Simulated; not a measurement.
# In2S4Tl2, a composed functional: a self-consistent calculation at fixed positions

Program: an electronic-structure code (development build), plane waves with its own PAW datasets. The cell is a crystal's, with a point defect. It was generated, and needn't be a real material.

## Input

Lengths are in Å, energies in eV and positions fractional. Keys for the starting density, mixing and convergence are left out.

```yaml
crystal:
  lattice:
    - [0.891276, -5.798693, 3.287249]
    - [0.948166, -1.799241, -3.356071]
    - [7.934494, 0.101152, -0.006289]
  atoms:
    - { symbol: In, position: [0.243791, 0.736346, 0.479187] }
    - { symbol: In, position: [0.747985, 0.264339, 0.517743] }
    - { symbol: S, position: [0.999272, 0.973225, 0.994134] }
    - { symbol: Tl, position: [0.494271, 0.544296, 0.013977] }
    - { symbol: S, position: [0.373707, 0.179617, 0.686178] }
    - { symbol: Tl, position: [0.905712, 0.655987, 0.720407] }
    - { symbol: S, position: [0.115478, 0.320538, 0.315566] }
    - { symbol: S, position: [0.604641, 0.8645, 0.307478] }
kpoints:
  mp_grid: { grid: [3, 5, 3], shift: [0.5, 0.5, 0.0] }
magnetization:
  spin_polarized: false
scf:
  occupations: { method: cold, width: 0.2934 }
  lower_state_search: "off"
hamiltonian:
  pseudopotentials: { kind: paw }
  xc: { exchange: { pbe: 0.54, rpw86: 0.46 }, correlation: pbe }
basis:
  ecutwfc: 420
```

## Result

- Free energy: -37839.3112 eV per cell, -4729.9139 eV per atom (its zero depends on the PAW datasets)
- Energy extrapolated to zero smearing: -37839.3274 eV per cell
- Valence electrons: 76
- k-points at the start of the run: 23
- Spin: not polarised

Electrons near each atom are the smooth valence density's integral over a sphere (radii in Å: In 1.40, S 1.32, Tl 1.40). The spheres may overlap, only waves up to 11 Å⁻¹ are summed, and the values aren't ionic charges.

| Atom | Electrons |
|---|---|
| In 1 | 11.50 |
| In 2 | 11.41 |
| S 3 | 4.95 |
| Tl 4 | 11.12 |
| S 5 | 5.18 |
| Tl 6 | 11.33 |
| S 7 | 5.24 |
| S 8 | 5.21 |

Long-wave Fourier components of the smooth valence density, as the integral over the cell of the density times exp(-iG·r), in electrons:

| h k l | d, Å | Re | Im |
|---|---|---|---|
| 0 0 1 | 7.652 | -14.5 | 5.33 |
| 1 0 0 | 6.674 | -0.24 | 1.96 |
| 1 0 1 | 5.366 | -11.5 | 6.76 |
| 1 0 -1 | 4.750 | -0.87 | -6.27 |
| 0 0 2 | 3.826 | 13.8 | -1.50 |
| 0 1 0 | 3.812 | -8.54 | 6.12 |
| 0 1 1 | 3.789 | -4.99 | 0.12 |
| 1 0 2 | 3.510 | -4.21 | -1.73 |
| 1 1 1 | 3.354 | -6.50 | -6.72 |
| 1 -1 0 | 3.339 | -4.26 | -3.03 |
| 2 0 0 | 3.337 | -1.64 | 3.88 |
| 1 1 0 | 3.282 | 10.7 | 1.14 |
| 1 -1 -1 | 3.239 | 9.47 | 2.52 |
| 2 0 1 | 3.206 | 10.2 | 2.39 |

This state isn't known to be the ground state.
